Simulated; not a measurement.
# Ca4OGa2, PBE: a self-consistent calculation at fixed positions

Program: an electronic-structure code (development build), plane waves with its own PAW datasets. The cell is a slab in vacuum. It was generated, and needn't be a real material.

## Input

Lengths are in Å, energies in eV and positions fractional. Keys for the starting density, mixing and convergence are left out.

```yaml
crystal:
  lattice:
    - [4.496821, 0.0, 0.0]
    - [-0.096472, 4.420917, 0.0]
    - [0.0, 0.0, 22.6916757]
  atoms:
    - { symbol: Ca, position: [0.987118, 0.495297, 0.62436295] }
    - { symbol: Ca, position: [0.459683, 0.956571, 0.6254133] }
    - { symbol: Ca, position: [0.410017, 0.45993, 0.39107318] }
    - { symbol: Ca, position: [0.936883, 0.952969, 0.50557171] }
    - { symbol: O, position: [0.966606, 0.970513, 0.61418951] }
    - { symbol: Ga, position: [0.529132, 0.464943, 0.52517646] }
    - { symbol: Ga, position: [0.926072, 0.928003, 0.3745867] }
kpoints:
  mp_grid: { grid: [4, 4, 1], shift: [0.5, 0.0, 0.0] }
magnetization:
  spin_polarized: false
scf:
  occupations: { method: fermi_dirac, width: 0.0988 }
  lower_state_search: "off"
hamiltonian:
  pseudopotentials: { kind: paw }
  xc: pbe
efield:
  axis: 3
  dipole_correction: true
basis:
  ecutwfc: 420
```

## Result

- Free energy: -15403.0698 eV per cell, -2200.4385 eV per atom (its zero depends on the PAW datasets)
- Energy extrapolated to zero smearing: -15402.9723 eV per cell
- Valence electrons: 72
- k-points at the start of the run: 8
- Spin: not polarised

Electrons near each atom are the smooth valence density's integral over a sphere (radii in Å: Ca 1.40, O 0.95, Ga 1.40). The spheres may overlap, only waves up to 11 Å⁻¹ are summed, and the values aren't ionic charges.

| Atom | Electrons |
|---|---|
| Ca 1 | 8.72 |
| Ca 2 | 8.64 |
| Ca 3 | 8.38 |
| Ca 4 | 8.47 |
| O 5 | 5.70 |
| Ga 6 | 11.97 |
| Ga 7 | 11.77 |

Long-wave Fourier components of the smooth valence density, as its integral over the cell times exp(-iG·r), in electrons:

| h k l | d, Å | Re | Im |
|---|---|---|---|
| 0 0 1 | 22.692 | -57.8 | 4.85 |
| 0 0 2 | 11.346 | 24.2 | -7.51 |
| 0 0 3 | 7.564 | 8.65 | 7.63 |
| 0 0 4 | 5.673 | -23.3 | -6.56 |
| 0 0 5 | 4.538 | 15.3 | 6.08 |
| 1 0 0 | 4.496 | 5.03 | 5.72 |
| 0 1 0 | 4.421 | 3.99 | 5.39 |
| 1 0 1 | 4.410 | -1.61 | -6.11 |
| 1 0 -1 | 4.410 | -3.09 | -4.24 |
| 0 1 1 | 4.339 | -0.96 | -4.29 |
| 0 1 -1 | 4.339 | -2.23 | -3.02 |
| 1 0 2 | 4.180 | -4.30 | 5.12 |
| 1 0 -2 | 4.180 | -3.52 | 2.75 |
| 0 1 2 | 4.119 | -4.77 | 0.38 |

This state isn't known to be the ground state.
